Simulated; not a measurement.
# Y2NaF6Mo, PBE with spin-orbit coupling: a self-consistent calculation at fixed positions

Program: an electronic-structure code (development build), plane waves with its own PAW datasets. The cell is a known structure type with other elements put in, at an estimated volume. It was generated, and needn't be a real material.

## Input

Lengths are in Å, energies in eV and positions fractional. Keys for the starting density, mixing and convergence are left out.

```yaml
crystal:
  lattice:
    - [0.0, 4.08993, 4.08993]
    - [4.08993, 0.0, 4.08993]
    - [4.08993, 4.08993, 0.0]
  atoms:
    - { symbol: "Y", position: [0.25, 0.25, 0.25] }
    - { symbol: "Y", position: [0.75, 0.75, 0.75] }
    - { symbol: Na, position: [0.5, 0.5, 0.5] }
    - { symbol: F, position: [0.76, 0.24, 0.24] }
    - { symbol: F, position: [0.24, 0.76, 0.24] }
    - { symbol: F, position: [0.24, 0.76, 0.76] }
    - { symbol: F, position: [0.76, 0.24, 0.76] }
    - { symbol: F, position: [0.24, 0.24, 0.76] }
    - { symbol: F, position: [0.76, 0.76, 0.24] }
    - { symbol: Mo, position: [0.0, 0.0, 0.0] }
kpoints:
  mp_grid: { grid: [4, 4, 4], shift: [0.0, 0.0, 0.0] }
magnetization:
  noncollinear: true
  spin_orbit: true
scf:
  occupations: { method: fermi_dirac }
hamiltonian:
  pseudopotentials: { kind: paw_fr }
  xc: pbe
basis:
  ecutwfc: 420
```

## Result

- Free energy: -18993.4059 eV per cell, -1899.3406 eV per atom (its zero depends on the PAW datasets)
- Energy extrapolated to zero smearing: -18993.2079 eV per cell
- Valence electrons: 87
- k-points at the start of the run: 8
- Spin: spinor wavefunctions, with every site's spin moment under 0.01 μB

Electrons near each atom are the smooth valence density's integral over a sphere (radii in Å: Y 1.40, Na 1.40, F 0.96, Mo 1.40). The spheres may overlap, only waves up to 11 Å⁻¹ are summed, and the values aren't ionic charges.

| Atom | Electrons |
|---|---|
| Y 1 | 8.78 |
| Y 2 | 8.78 |
| Na 3 | 8.90 |
| F 4 | 6.75 |
| F 5 | 6.75 |
| F 6 | 6.75 |
| F 7 | 6.75 |
| F 8 | 6.75 |
| F 9 | 6.75 |
| Mo 10 | 13.67 |

Long-wave Fourier components of the smooth valence density, as its integral over the cell times exp(-iG·r), in electrons:

| h k l | d, Å | Re | Im |
|---|---|---|---|
| 0 0 1 | 4.723 | 5.39 | 0.00 |
| 0 1 0 | 4.723 | 5.39 | 0.00 |
| 1 0 0 | 4.723 | 5.39 | 0.00 |
| 1 1 1 | 4.723 | 5.39 | 0.00 |
| 0 1 1 | 4.090 | 15.8 | 0.00 |
| 1 0 1 | 4.090 | 15.8 | 0.00 |
| 1 1 0 | 4.090 | 15.8 | 0.00 |
| 1 2 1 | 2.892 | 13.6 | 0.00 |
| 2 1 1 | 2.892 | 13.6 | 0.00 |
| 0 1 -1 | 2.892 | 13.6 | 0.00 |
| 1 0 -1 | 2.892 | 13.6 | 0.00 |
| 1 1 2 | 2.892 | 13.6 | 0.00 |
| 1 -1 0 | 2.892 | 13.6 | 0.00 |
| 0 1 2 | 2.466 | -0.48 | 0.00 |

A later search on this cell and these settings reached a state 43 meV per atom lower, so the state above isn't the ground state.
